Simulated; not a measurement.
# Sr4Fe2F2O6, PBE: a self-consistent calculation at fixed positions

Program: an electronic-structure code (development build), plane waves with its own PAW datasets. The cell is strained, with displaced atoms. It was generated, and needn't be a real material.

## Input

Lengths are in Å, energies in eV and positions fractional. Keys for the starting density, mixing and convergence are left out.

```yaml
crystal:
  lattice:
    - [3.864086, 0.001065, -0.08468]
    - [0.001065, 3.812155, -0.009594]
    - [-0.288544, -0.032691, 13.393241]
  atoms:
    - { symbol: Sr, position: [0.282093, 0.276671, 0.128374] }
    - { symbol: Sr, position: [0.73045, 0.752129, 0.862979] }
    - { symbol: Sr, position: [0.24025, 0.192445, 0.38824] }
    - { symbol: Sr, position: [0.773536, 0.7769, 0.592965] }
    - { symbol: Fe, position: [0.761893, 0.780257, 0.269458] }
    - { symbol: Fe, position: [0.2411, 0.217683, 0.720753] }
    - { symbol: F, position: [0.740749, 0.76393, 0.063166] }
    - { symbol: F, position: [0.287543, 0.213459, 0.937444] }
    - { symbol: O, position: [0.271179, 0.709257, 0.243594] }
    - { symbol: O, position: [0.702472, 0.289674, 0.241572] }
    - { symbol: O, position: [0.748928, 0.247397, 0.755934] }
    - { symbol: O, position: [0.233945, 0.733923, 0.758367] }
    - { symbol: O, position: [0.760356, 0.74209, 0.425578] }
    - { symbol: O, position: [0.238251, 0.25874, 0.57114] }
kpoints:
  mp_grid: { grid: [5, 5, 2], shift: [0.5, 0.5, 0.5] }
magnetization:
  spin_polarized: false
scf:
  occupations: { method: fermi_dirac }
  lower_state_search: "off"
hamiltonian:
  pseudopotentials: { kind: paw }
  xc: pbe
basis:
  ecutwfc: 420
```

## Result

- Free energy: -28170.3987 eV per cell, -2012.1713 eV per atom (its zero depends on the PAW datasets)
- Energy extrapolated to zero smearing: -28170.2271 eV per cell
- Valence electrons: 122
- k-points at the start of the run: 25
- Spin: not polarised

Electrons near each atom are the smooth valence density's integral over a sphere (radii in Å: Sr 1.40, Fe 1.40, F 0.96, O 0.95). The spheres may overlap, only waves up to 11 Å⁻¹ are summed, and the values aren't ionic charges.

| Atom | Electrons |
|---|---|
| Sr 1 | 8.24 |
| Sr 2 | 8.19 |
| Sr 3 | 8.11 |
| Sr 4 | 8.15 |
| Fe 5 | 16.18 |
| Fe 6 | 16.14 |
| F 7 | 6.67 |
| F 8 | 6.67 |
| O 9 | 5.69 |
| O 10 | 5.71 |
| O 11 | 5.67 |
| O 12 | 5.68 |
| O 13 | 5.60 |
| O 14 | 5.59 |

Long-wave Fourier components of the smooth valence density, as its integral over the cell times exp(-iG·r), in electrons:

| h k l | d, Å | Re | Im |
|---|---|---|---|
| 0 0 1 | 13.384 | -3.94 | -0.83 |
| 0 0 2 | 6.692 | -31.3 | -1.17 |
| 0 0 3 | 4.461 | 5.52 | 0.96 |
| 1 0 0 | 3.861 | -1.79 | 0.04 |
| 0 1 0 | 3.812 | 5.62 | 0.53 |
| 1 0 -1 | 3.754 | -23.0 | -2.19 |
| 0 1 -1 | 3.671 | -19.7 | -2.40 |
| 1 0 1 | 3.668 | 13.2 | 2.84 |
| 0 1 1 | 3.662 | 16.4 | 2.58 |
| 1 0 -2 | 3.409 | 6.75 | 0.74 |
| 0 0 4 | 3.346 | 16.9 | -0.83 |
| 0 1 -2 | 3.319 | 7.66 | -2.32 |
| 0 1 2 | 3.305 | -7.62 | 2.49 |
| 1 0 2 | 3.283 | -7.01 | -0.31 |

This state isn't known to be the ground state.
